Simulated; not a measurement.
# Ca2EuGeO, revPBE: a self-consistent calculation at fixed positions

Program: an electronic-structure code (development build), plane waves with its own PAW datasets. The cell is a crystal's, with a point defect. It was generated, and needn't be a real material.

## Input

Lengths are in Å, energies in eV and positions fractional. Keys for the starting density, mixing and convergence are left out.

```yaml
crystal:
  lattice:
    - [4.864712, -0.003055, -0.002634]
    - [-0.003055, 4.888962, 0.008736]
    - [-0.002634, 0.008736, 4.881209]
  atoms:
    - { symbol: Ca, position: [0.478748, 0.008006, 0.018597] }
    - { symbol: Eu, position: [0.98775, 0.501645, 0.968485] }
    - { symbol: Ca, position: [0.952069, 0.977718, 0.497488] }
    - { symbol: Ge, position: [0.474485, 0.5486, 0.497172] }
    - { symbol: O, position: [0.990084, 0.960739, 0.996595] }
kpoints:
  mp_grid: { grid: [4, 4, 4], shift: [0.0, 0.5, 0.0] }
magnetization:
  spin_polarized: false
scf:
  occupations: { method: fermi_dirac }
  lower_state_search: "off"
hamiltonian:
  pseudopotentials: { kind: paw }
  xc: revpbe
basis:
  ecutwfc: 420
```

## Result

- Free energy: -17279.7067 eV per cell, -3455.9413 eV per atom (its zero depends on the PAW datasets)
- Energy extrapolated to zero smearing: -17279.2444 eV per cell
- Valence electrons: 57
- k-points at the start of the run: 32
- Spin: not polarised

Electrons near each atom are the smooth valence density's integral over a sphere (radii in Å: Ca 1.40, Eu 1.40, Ge 1.40, O 0.95). The spheres may overlap, only waves up to 11 Å⁻¹ are summed, and the values aren't ionic charges.

| Atom | Electrons |
|---|---|
| Ca 1 | 8.50 |
| Eu 2 | 14.84 |
| Ca 3 | 8.51 |
| Ge 4 | 12.74 |
| O 5 | 5.67 |

Long-wave Fourier components of the smooth valence density, as its integral over the cell times exp(-iG·r), in electrons:

| h k l | d, Å | Re | Im |
|---|---|---|---|
| 0 1 0 | 4.889 | -4.36 | 5.83 |
| 0 0 1 | 4.881 | 6.25 | 1.50 |
| 1 0 0 | 4.865 | 6.38 | 0.67 |
| 0 1 1 | 3.460 | 4.12 | -5.70 |
| 1 -1 0 | 3.451 | 3.42 | 2.70 |
| 0 1 -1 | 3.448 | 4.14 | -0.34 |
| 1 0 -1 | 3.447 | 13.9 | -2.92 |
| 1 1 0 | 3.446 | 3.64 | 1.39 |
| 1 0 1 | 3.444 | 13.4 | 3.13 |
| 1 -1 -1 | 2.822 | -23.5 | -6.24 |
| 1 1 1 | 2.818 | -23.9 | -1.98 |
| 1 -1 1 | 2.813 | -23.1 | -8.85 |
| 1 1 -1 | 2.813 | -24.0 | 0.67 |
| 0 2 0 | 2.445 | 27.3 | -2.28 |

This state isn't known to be the ground state.
